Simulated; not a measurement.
# Y4Ru4, a composed functional: a self-consistent calculation at fixed positions

Program: an electronic-structure code (development build), plane waves with its own PAW datasets. The cell is a known structure type with other elements put in, then strained and with its atoms displaced. It was generated, and needn't be a real material.

## Input

Lengths are in Å, energies in eV and positions fractional. Keys for the starting density, mixing and convergence are left out.

```yaml
crystal:
  lattice:
    - [5.57333, 0.178161, -0.149825]
    - [0.178161, 5.396445, -0.062927]
    - [-0.211909, -0.089003, 7.213484]
  atoms:
    - { symbol: "Y", position: [0.983934, 0.021562, 0.251587] }
    - { symbol: "Y", position: [0.028621, 0.955198, 0.745481] }
    - { symbol: "Y", position: [0.476915, 0.466636, 0.740611] }
    - { symbol: "Y", position: [0.516458, 0.527813, 0.259767] }
    - { symbol: Ru, position: [0.501913, 0.993935, 0.002451] }
    - { symbol: Ru, position: [0.506904, 0.01161, 0.499164] }
    - { symbol: Ru, position: [0.99297, 0.502766, 0.999352] }
    - { symbol: Ru, position: [5.6e-05, 0.509984, 0.50372] }
kpoints:
  mp_grid: { grid: [3, 4, 3], shift: [0.0, 0.0, 0.5] }
magnetization:
  spin_polarized: false
scf:
  occupations: { method: fermi_dirac, width: 0.0156 }
  lower_state_search: "off"
hamiltonian:
  pseudopotentials: { kind: paw }
  xc: { exchange: r2scan, correlation: pbe }
basis:
  ecutwfc: 500
```

## Result

- Free energy: -38993.5683 eV per cell, -4874.1960 eV per atom (its zero depends on the PAW datasets)
- Energy extrapolated to zero smearing: -38993.5668 eV per cell
- Valence electrons: 108
- k-points at the start of the run: 19
- Spin: not polarised

Electrons near each atom are the smooth valence density's integral over a sphere (radii in Å: Y 1.40, Ru 1.40). The spheres may overlap, only waves up to 11 Å⁻¹ are summed, and the values aren't ionic charges.

| Atom | Electrons |
|---|---|
| Y 1 | 8.68 |
| Y 2 | 8.72 |
| Y 3 | 8.71 |
| Y 4 | 8.69 |
| Ru 5 | 14.75 |
| Ru 6 | 14.78 |
| Ru 7 | 14.74 |
| Ru 8 | 14.80 |

Long-wave Fourier components of the smooth valence density, as its integral over the cell times exp(-iG·r), in electrons:

| h k l | d, Å | Re | Im |
|---|---|---|---|
| 0 0 1 | 7.204 | -1.49 | 0.10 |
| 1 0 0 | 5.558 | -0.05 | 0.34 |
| 0 1 0 | 5.387 | -0.12 | 1.54 |
| 1 0 -1 | 4.523 | -3.37 | -0.36 |
| 0 1 -1 | 4.359 | 0.84 | 1.58 |
| 1 0 1 | 4.288 | 4.37 | 0.77 |
| 0 1 1 | 4.271 | 0.33 | 0.01 |
| 1 1 0 | 3.998 | -21.1 | 2.52 |
| 1 -1 0 | 3.750 | -20.9 | -2.56 |
| 0 0 2 | 3.602 | 20.0 | -0.88 |
| 1 1 -1 | 3.581 | 3.67 | -2.41 |
| 1 1 1 | 3.416 | -5.52 | -2.81 |
| 1 -1 -1 | 3.357 | -5.68 | 1.44 |
| 1 -1 1 | 3.296 | 3.81 | 0.40 |

This state isn't known to be the ground state.
